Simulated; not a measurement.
# F5CrCs2, r2SCAN +U: a self-consistent calculation at fixed positions

Program: an electronic-structure code (development build), plane waves with its own PAW datasets. The cell is a crystal's, with a point defect. It was generated, and needn't be a real material.

## Input

Lengths are in Å, energies in eV and positions fractional. Keys for the starting density, mixing and convergence are left out.

```yaml
crystal:
  lattice:
    - [-0.127528, 4.213558, 4.511165]
    - [4.132713, -0.036576, 4.420213]
    - [4.383023, 4.372916, -0.286886]
  atoms:
    - { symbol: F, position: [0.788418, 0.177587, 0.203318] }
    - { symbol: F, position: [0.19888, 0.756903, 0.229673] }
    - { symbol: F, position: [0.210929, 0.751383, 0.83905] }
    - { symbol: F, position: [0.796748, 0.172544, 0.81955] }
    - { symbol: F, position: [0.185189, 0.199447, 0.81524] }
    - { symbol: Cr, position: [0.033488, 0.976345, 0.029347] }
    - { symbol: Cs, position: [0.243231, 0.224511, 0.256756] }
    - { symbol: Cs, position: [0.761438, 0.788305, 0.749988] }
kpoints:
  mp_grid: { grid: [4, 4, 4], shift: [0.0, 0.0, 0.5] }
magnetization:
  spin_polarized: true
scf:
  occupations: { method: fermi_dirac }
hamiltonian:
  pseudopotentials: { kind: paw }
  xc: r2scan
  hubbard:
    projectors: all-electron-ortho-atomic
    sites: [{ species: Cr, l: d, u_eff: 4.2 }]
basis:
  ecutwfc: 500
```

## Result

- Free energy: -18808.3447 eV per cell, -2351.0431 eV per atom (its zero depends on the PAW datasets)
- Energy extrapolated to zero smearing: -18808.3447 eV per cell
- Valence electrons: 67
- k-points at the start of the run: 32
- Spin: collinear
- Total spin moment of the cell: about 3.0 μB

Electrons near each atom are the smooth valence density's integral over a sphere (radii in Å: F 0.96, Cr 1.40, Cs 1.40). The spheres may overlap, only waves up to 11 Å⁻¹ are summed, and the values aren't ionic charges. The spin moments are the program's own, from other spheres that don't overlap.

| Atom | Electrons | Spin moment, μB |
|---|---|---|
| F 1 | 6.87 | 0.04 |
| F 2 | 6.93 | 0.04 |
| F 3 | 6.80 | 0.03 |
| F 4 | 6.77 | 0.01 |
| F 5 | 6.80 | 0.02 |
| Cr 6 | 16.43 | 2.02 |
| Cs 7 | 6.69 | 0.00 |
| Cs 8 | 6.70 | 0.00 |

Eigenvalues of the Hubbard occupation matrices (spin up; spin down):

- Cr 6 3d: 0.21 0.27 0.97 0.97 0.98; 0.10 0.11 0.12 0.18 0.23

Long-wave Fourier components of the smooth valence density, as the integral over the cell of the density times exp(-iG·r), in electrons:

| h k l | d, Å | Re | Im |
|---|---|---|---|
| 0 0 1 | 5.352 | 23.1 | 2.92 |
| 1 0 0 | 5.101 | 21.7 | -8.45 |
| 0 1 0 | 4.967 | 22.0 | -3.36 |
| 1 1 1 | 4.922 | 19.9 | -7.98 |
| 1 1 0 | 4.593 | 21.3 | 1.50 |
| 0 1 1 | 4.309 | 9.88 | -0.44 |
| 1 0 1 | 4.307 | 8.19 | -3.99 |
| 1 0 -1 | 3.283 | 15.3 | -3.74 |
| 0 1 -1 | 3.210 | 13.0 | -0.47 |
| 1 1 2 | 3.086 | 3.44 | -3.99 |
| 2 1 1 | 3.078 | 12.2 | -8.21 |
| 1 2 1 | 3.019 | 12.4 | -4.29 |
| 1 -1 0 | 3.008 | 1.29 | 1.53 |
| 1 1 -1 | 2.847 | 12.2 | 5.95 |

This state isn't known to be the ground state.
